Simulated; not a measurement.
# Sc2La3S6, a composed functional +U: a self-consistent calculation at fixed positions

Program: an electronic-structure code (development build), plane waves with its own PAW datasets. The cell is a known structure type with other elements put in, then strained and with its atoms displaced. It was generated, and needn't be a real material.

## Input

Lengths are in Å, energies in eV and positions fractional. Keys for the starting density, mixing and convergence are left out.

```yaml
crystal:
  lattice:
    - [0.01765, 4.784185, -0.118048]
    - [4.591274, 0.01765, -0.043699]
    - [2.412662, 2.693209, -11.44371]
  atoms:
    - { symbol: Sc, position: [0.403069, 0.387127, 0.203573] }
    - { symbol: Sc, position: [0.60184, 0.587457, 0.795661] }
    - { symbol: La, position: [0.998368, 0.986234, 0.003859] }
    - { symbol: La, position: [0.83704, 0.82484, 0.35833] }
    - { symbol: La, position: [0.167118, 0.167873, 0.64208] }
    - { symbol: S, position: [0.296296, 0.297625, 0.395492] }
    - { symbol: S, position: [0.682929, 0.665514, 0.601895] }
    - { symbol: S, position: [0.929983, 0.411598, 0.170547] }
    - { symbol: S, position: [0.410466, 0.914805, 0.169491] }
    - { symbol: S, position: [0.091456, 0.560479, 0.828247] }
    - { symbol: S, position: [0.571731, 0.087773, 0.83808] }
kpoints:
  mp_grid: { grid: [4, 4, 2], shift: [0.5, 0.5, 0.5] }
magnetization:
  spin_polarized: false
scf:
  occupations: { method: fermi_dirac, width: 0.0145 }
  lower_state_search: "off"
hamiltonian:
  pseudopotentials: { kind: paw }
  xc:
    exchange: { pbe: { weight: 1.0, kappa: 0.677, mu: 0.1781 } }
    correlation: { pbe: { weight: 1.0, beta: 0.0335 } }
  hubbard:
    projectors: all-electron-ortho-atomic
    sites: [{ species: Sc, l: d, u_eff: 3.86 }]
basis:
  ecutwfc: 420
```

## Result

- Free energy: -28334.0413 eV per cell, -2575.8219 eV per atom (its zero depends on the PAW datasets)
- Energy extrapolated to zero smearing: -28334.0380 eV per cell
- Valence electrons: 91
- k-points at the start of the run: 16
- Spin: not polarised

Electrons near each atom are the smooth valence density's integral over a sphere (radii in Å: Sc 1.40, La 1.40, S 1.32). The spheres may overlap, only waves up to 11 Å⁻¹ are summed, and the values aren't ionic charges.

| Atom | Electrons |
|---|---|
| Sc 1 | 10.22 |
| Sc 2 | 10.19 |
| La 3 | 8.21 |
| La 4 | 8.18 |
| La 5 | 8.17 |
| S 6 | 5.52 |
| S 7 | 5.50 |
| S 8 | 5.56 |
| S 9 | 5.61 |
| S 10 | 5.55 |
| S 11 | 5.60 |

Eigenvalues of the Hubbard occupation matrices (for one spin):

- Sc 1 3d: 0.12 0.14 0.16 0.25 0.28
- Sc 2 3d: 0.12 0.15 0.15 0.25 0.28

Long-wave Fourier components of the smooth valence density, as its integral over the cell times exp(-iG·r), in electrons:

| h k l | d, Å | Re | Im |
|---|---|---|---|
| 0 0 1 | 11.351 | 5.48 | -0.41 |
| 0 0 2 | 5.675 | -18.1 | -0.22 |
| 1 0 1 | 4.725 | -4.27 | -0.90 |
| 1 0 0 | 4.630 | -2.79 | -0.96 |
| 0 1 1 | 4.516 | -2.66 | -1.70 |
| 0 1 0 | 4.483 | -4.06 | -1.49 |
| 1 0 2 | 4.136 | 6.12 | 0.48 |
| 0 1 2 | 3.958 | 7.10 | 1.34 |
| 1 0 -1 | 3.952 | 5.60 | 0.63 |
| 0 1 -1 | 3.893 | 5.83 | 1.48 |
| 0 0 3 | 3.784 | -7.97 | -0.01 |
| 1 0 3 | 3.378 | 20.0 | -0.89 |
| 1 1 1 | 3.322 | 21.2 | 2.22 |
| 1 -1 0 | 3.300 | 21.3 | -1.75 |

This state isn't known to be the ground state.
